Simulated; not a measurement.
# Ba2O4Cl2Sn2, PBE: a self-consistent calculation at fixed positions

Program: an electronic-structure code (development build), plane waves with its own PAW datasets. The cell is a known structure type with other elements put in, at an estimated volume. It was generated, and needn't be a real material.

## Input

Lengths are in Å, energies in eV and positions fractional. Keys for the starting density, mixing and convergence are left out.

```yaml
crystal:
  lattice:
    - [5.886209, 0.0, 0.0]
    - [2.943105, -6.437192, 0.0]
    - [0.0, 0.0, -5.549078]
  atoms:
    - { symbol: Ba, position: [0.8711, 0.2578, 0.75] }
    - { symbol: Ba, position: [0.1289, 0.7422, 0.25] }
    - { symbol: O, position: [0.2839, 0.0, 0.0] }
    - { symbol: O, position: [0.7161, 0.0, 0.5] }
    - { symbol: O, position: [0.7161, 0.0, 0.0] }
    - { symbol: O, position: [0.2839, 0.0, 0.5] }
    - { symbol: Cl, position: [0.2468, 0.5064, 0.75] }
    - { symbol: Cl, position: [0.7532, 0.4936, 0.25] }
    - { symbol: Sn, position: [0.5694, 0.8612, 0.75] }
    - { symbol: Sn, position: [0.4306, 0.1388, 0.25] }
kpoints:
  mp_grid: { grid: [4, 3, 3], shift: [0.0, 0.0, 0.0] }
magnetization:
  spin_polarized: false
scf:
  occupations: { method: fermi_dirac, width: 0.1035 }
  lower_state_search: "off"
hamiltonian:
  pseudopotentials: { kind: paw }
  xc: pbe
basis:
  ecutwfc: 420
```

## Result

- Free energy: -28385.8714 eV per cell, -2838.5871 eV per atom (its zero depends on the PAW datasets)
- Energy extrapolated to zero smearing: -28385.8527 eV per cell
- Valence electrons: 86
- k-points at the start of the run: 14
- Spin: not polarised

Electrons near each atom are the smooth valence density's integral over a sphere (radii in Å: Ba 1.40, O 0.95, Cl 1.28, Sn 1.40). The spheres may overlap, only waves up to 11 Å⁻¹ are summed, and the values aren't ionic charges.

| Atom | Electrons |
|---|---|
| Ba 1 | 7.36 |
| Ba 2 | 7.36 |
| O 3 | 5.67 |
| O 4 | 5.67 |
| O 5 | 5.67 |
| O 6 | 5.67 |
| Cl 7 | 6.22 |
| Cl 8 | 6.22 |
| Sn 9 | 12.47 |
| Sn 10 | 12.47 |

Long-wave Fourier components of the smooth valence density, as its integral over the cell times exp(-iG·r), in electrons:

| h k l | d, Å | Re | Im |
|---|---|---|---|
| 0 1 0 | 6.437 | 25.5 | 0.00 |
| 1 0 0 | 5.353 | -15.6 | 0.00 |
| 1 1 0 | 5.353 | -15.6 | 0.00 |
| 0 1 1 | 4.203 | -4.92 | 0.00 |
| 0 1 -1 | 4.203 | 4.92 | 0.00 |
| 1 0 1 | 3.853 | -6.04 | 0.00 |
| 1 0 -1 | 3.853 | 6.04 | 0.00 |
| 1 1 1 | 3.853 | 6.04 | 0.00 |
| 1 1 -1 | 3.853 | -6.04 | 0.00 |
| 1 2 0 | 3.468 | -15.8 | 0.00 |
| 1 -1 0 | 3.468 | -15.8 | 0.00 |
| 0 2 0 | 3.219 | 15.9 | 0.00 |
| 2 1 0 | 2.943 | 13.2 | 0.00 |
| 1 2 1 | 2.941 | 26.6 | 0.00 |

This state isn't known to be the ground state.
